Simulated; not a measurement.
# KTbS2, PBE0: a self-consistent calculation at fixed positions

Program: an electronic-structure code (development build), plane waves with its own PAW datasets. The cell is strained, with displaced atoms. It was generated, and needn't be a real material.

## Input

Lengths are in Å, energies in eV and positions fractional. Keys for the starting density, mixing and convergence are left out.

```yaml
crystal:
  lattice:
    - [4.146395, -0.024407, -0.064244]
    - [-2.094335, 3.708836, -0.099011]
    - [-2.195897, 0.971828, 7.236527]
  atoms:
    - { symbol: K, position: [0.009257, 0.027217, 0.979308], spin: 0.0 }
    - { symbol: Tb, position: [0.502969, 0.521259, 0.488205], spin: 6.0 }
    - { symbol: S, position: [0.210128, 0.724141, 0.72324], spin: 0.0 }
    - { symbol: S, position: [0.723122, 0.223508, 0.27772], spin: 0.0 }
kpoints:
  mp_grid: { grid: [2, 2, 1], shift: [0, 0, 0] }
magnetization:
  spin_polarized: true
scf:
  occupations: { method: cold, width: 0.0253 }
hamiltonian:
  pseudopotentials: { kind: paw }
  xc: pbe0
basis:
  ecutwfc: 420
```

## Result

The hybrid ran on the mesh above. Its free energy and density were then corrected to a 5×5×3 mesh, by adding the change that a PBE run showed between the two meshes.

- Free energy: -13295.9444 eV per cell, -3323.9861 eV per atom (its zero depends on the PAW datasets)
- Valence electrons: 40
- k-points at the start of the run: 4
- Spin: collinear
- Total spin moment of the cell: about 6.0 μB

Electrons near each atom are the smooth valence density's integral over a sphere (radii in Å: K 1.40, Tb 1.40, S 1.32). The spheres may overlap, only waves up to 11 Å⁻¹ are summed, and the values aren't ionic charges. The spin moments are the program's own, from other spheres that don't overlap.

| Atom | Electrons | Spin moment, μB |
|---|---|---|
| K 1 | 7.87 | 0.00 |
| Tb 2 | 16.46 | 5.99 |
| S 3 | 5.35 | -0.01 |
| S 4 | 5.36 | -0.02 |

Long-wave Fourier components of the smooth valence density, as its integral over the cell times exp(-iG·r), in electrons:

| h k l | d, Å | Re | Im |
|---|---|---|---|
| 0 0 1 | 7.231 | -10.8 | -0.20 |
| 0 1 0 | 3.682 | -7.07 | 0.74 |
| 0 0 2 | 3.616 | 11.8 | 3.46 |
| 1 -1 -1 | 3.580 | -6.07 | -0.57 |
| 1 0 0 | 3.509 | -6.62 | -0.03 |
| 1 0 -1 | 3.477 | 11.6 | -3.69 |
| 1 -1 0 | 3.454 | 11.4 | 1.78 |
| 0 1 1 | 3.417 | 11.7 | -2.05 |
| 0 1 -1 | 3.160 | 22.4 | -3.03 |
| 1 -1 -2 | 3.008 | 21.6 | -0.84 |
| 1 0 1 | 2.911 | 20.9 | 2.00 |
| 1 0 -2 | 2.858 | -4.82 | 0.67 |
| 1 -1 1 | 2.797 | -4.99 | -0.86 |
| 0 1 2 | 2.714 | -4.49 | 0.51 |

This state isn't known to be the ground state. A hybrid can settle in a wrong state on a partly filled d or f shell, so these values are doubtful.
